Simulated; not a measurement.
# Be12F24, a composed functional: a self-consistent calculation at fixed positions

Program: an electronic-structure code (development build), plane waves with its own PAW datasets. The cell is a slab in vacuum. It was generated, and needn't be a real material.

## Input

Lengths are in Å, energies in eV and positions fractional. Keys for the starting density, mixing and convergence are left out.

```yaml
crystal:
  lattice:
    - [7.215084, 0.0, 0.0]
    - [-2.339078, 6.948847, 0.0]
    - [0.0, 0.0, 25.39192646]
  atoms:
    - { symbol: Be, position: [0.235376, 0.769674, 0.38281896] }
    - { symbol: Be, position: [0.819773, 0.201025, 0.46993691] }
    - { symbol: Be, position: [0.412306, 0.612544, 0.55535681] }
    - { symbol: Be, position: [0.013829, 0.034644, 0.64499002] }
    - { symbol: Be, position: [0.658508, 0.842562, 0.39158026] }
    - { symbol: Be, position: [0.250921, 0.258817, 0.48752314] }
    - { symbol: Be, position: [0.846, 0.683585, 0.5699771] }
    - { symbol: Be, position: [0.45046, 0.104338, 0.65640643] }
    - { symbol: Be, position: [0.307543, 0.194836, 0.36537853] }
    - { symbol: Be, position: [0.871834, 0.635551, 0.45307443] }
    - { symbol: Be, position: [0.488619, 0.055604, 0.5439298] }
    - { symbol: Be, position: [0.057798, 0.454853, 0.63061562] }
    - { symbol: F, position: [0.13812, 0.283208, 0.33676361] }
    - { symbol: F, position: [0.729101, 0.703497, 0.42031779] }
    - { symbol: F, position: [0.334104, 0.126605, 0.51212956] }
    - { symbol: F, position: [0.922662, 0.529997, 0.60280532] }
    - { symbol: F, position: [0.237089, 0.981006, 0.36594189] }
    - { symbol: F, position: [0.821173, 0.393943, 0.45172037] }
    - { symbol: F, position: [0.41868, 0.818846, 0.5364311] }
    - { symbol: F, position: [0.020463, 0.253762, 0.63096955] }
    - { symbol: F, position: [0.158803, 0.636358, 0.33635534] }
    - { symbol: F, position: [0.759126, 0.043271, 0.42221732] }
    - { symbol: F, position: [0.333107, 0.45917, 0.50649857] }
    - { symbol: F, position: [0.945392, 0.888351, 0.59709414] }
    - { symbol: F, position: [0.736073, 0.859471, 0.33475207] }
    - { symbol: F, position: [0.309965, 0.289268, 0.42594282] }
    - { symbol: F, position: [0.915064, 0.703175, 0.51107242] }
    - { symbol: F, position: [0.504715, 0.103055, 0.60216044] }
    - { symbol: F, position: [0.499495, 0.305746, 0.34013717] }
    - { symbol: F, position: [0.095247, 0.729145, 0.43042587] }
    - { symbol: F, position: [0.667015, 0.130301, 0.51799716] }
    - { symbol: F, position: [0.268184, 0.55749, 0.60176608] }
    - { symbol: F, position: [0.43738, 0.782583, 0.40096127] }
    - { symbol: F, position: [0.035569, 0.209413, 0.48276901] }
    - { symbol: F, position: [0.627227, 0.615842, 0.57387757] }
    - { symbol: F, position: [0.203074, 0.041124, 0.66524793] }
kpoints:
  mp_grid: { grid: [3, 3, 1], shift: [0.5, 0.5, 0.0] }
magnetization:
  spin_polarized: false
scf:
  occupations: { method: fermi_dirac, width: 0.0119 }
  lower_state_search: "off"
hamiltonian:
  pseudopotentials: { kind: paw }
  xc: { exchange: { pbe: 0.26, rpw86: 0.74 }, correlation: pbe }
efield:
  axis: 3
  dipole_correction: true
  amplitude: -0.139
basis:
  ecutwfc: 420
```

## Result

- Free energy: -20686.7696 eV per cell, -574.6325 eV per atom (its zero depends on the PAW datasets)
- Energy extrapolated to zero smearing: -20686.7526 eV per cell
- Valence electrons: 192
- k-points at the start of the run: 5
- Spin: not polarised

Electrons near each atom are the smooth valence density's integral over a sphere (radii in Å: Be 1.31, F 0.96). The spheres may overlap, only waves up to 11 Å⁻¹ are summed, and the values aren't ionic charges.

| Atom | Electrons |
|---|---|
| Be 1 | 5.95 |
| Be 2 | 5.27 |
| Be 3 | 4.92 |
| Be 4 | 4.51 |
| Be 5 | 6.03 |
| Be 6 | 6.92 |
| Be 7 | 5.28 |
| Be 8 | 3.44 |
| Be 9 | 5.14 |
| Be 10 | 4.82 |
| Be 11 | 6.24 |
| Be 12 | 5.55 |
| F 13 | 6.47 |
| F 14 | 6.85 |
| F 15 | 6.85 |
| F 16 | 6.83 |
| F 17 | 6.81 |
| F 18 | 6.80 |
| F 19 | 6.79 |
| F 20 | 6.83 |
| F 21 | 6.59 |
| F 22 | 6.78 |
| F 23 | 6.82 |
| F 24 | 6.78 |
| F 25 | 6.60 |
| F 26 | 6.78 |
| F 27 | 6.81 |
| F 28 | 6.85 |
| F 29 | 6.61 |
| F 30 | 6.81 |
| F 31 | 6.87 |
| F 32 | 6.80 |
| F 33 | 6.84 |
| F 34 | 6.84 |
| F 35 | 6.82 |
| F 36 | 6.80 |

Long-wave Fourier components of the smooth valence density, as its integral over the cell times exp(-iG·r), in electrons:

| h k l | d, Å | Re | Im |
|---|---|---|---|
| 0 0 1 | 25.392 | -154 | -13.0 |
| 0 0 2 | 12.696 | 67.3 | 12.8 |
| 0 0 3 | 8.464 | 8.95 | 0.19 |
| 0 1 0 | 6.949 | 6.97 | -0.40 |
| 1 0 0 | 6.838 | 5.28 | -15.9 |
| 0 1 1 | 6.702 | 1.91 | -0.12 |
| 0 1 -1 | 6.702 | -8.13 | -1.72 |
| 1 0 1 | 6.603 | -3.67 | 14.2 |
| 1 0 -1 | 6.603 | -0.95 | 2.27 |
| 0 0 4 | 6.348 | -35.2 | -11.8 |
| 0 1 2 | 6.096 | -9.57 | 4.84 |
| 0 1 -2 | 6.096 | 0.37 | -0.31 |
| 1 0 2 | 6.020 | -2.19 | 1.32 |
| 1 0 -2 | 6.020 | -5.83 | 13.7 |

This state isn't known to be the ground state.
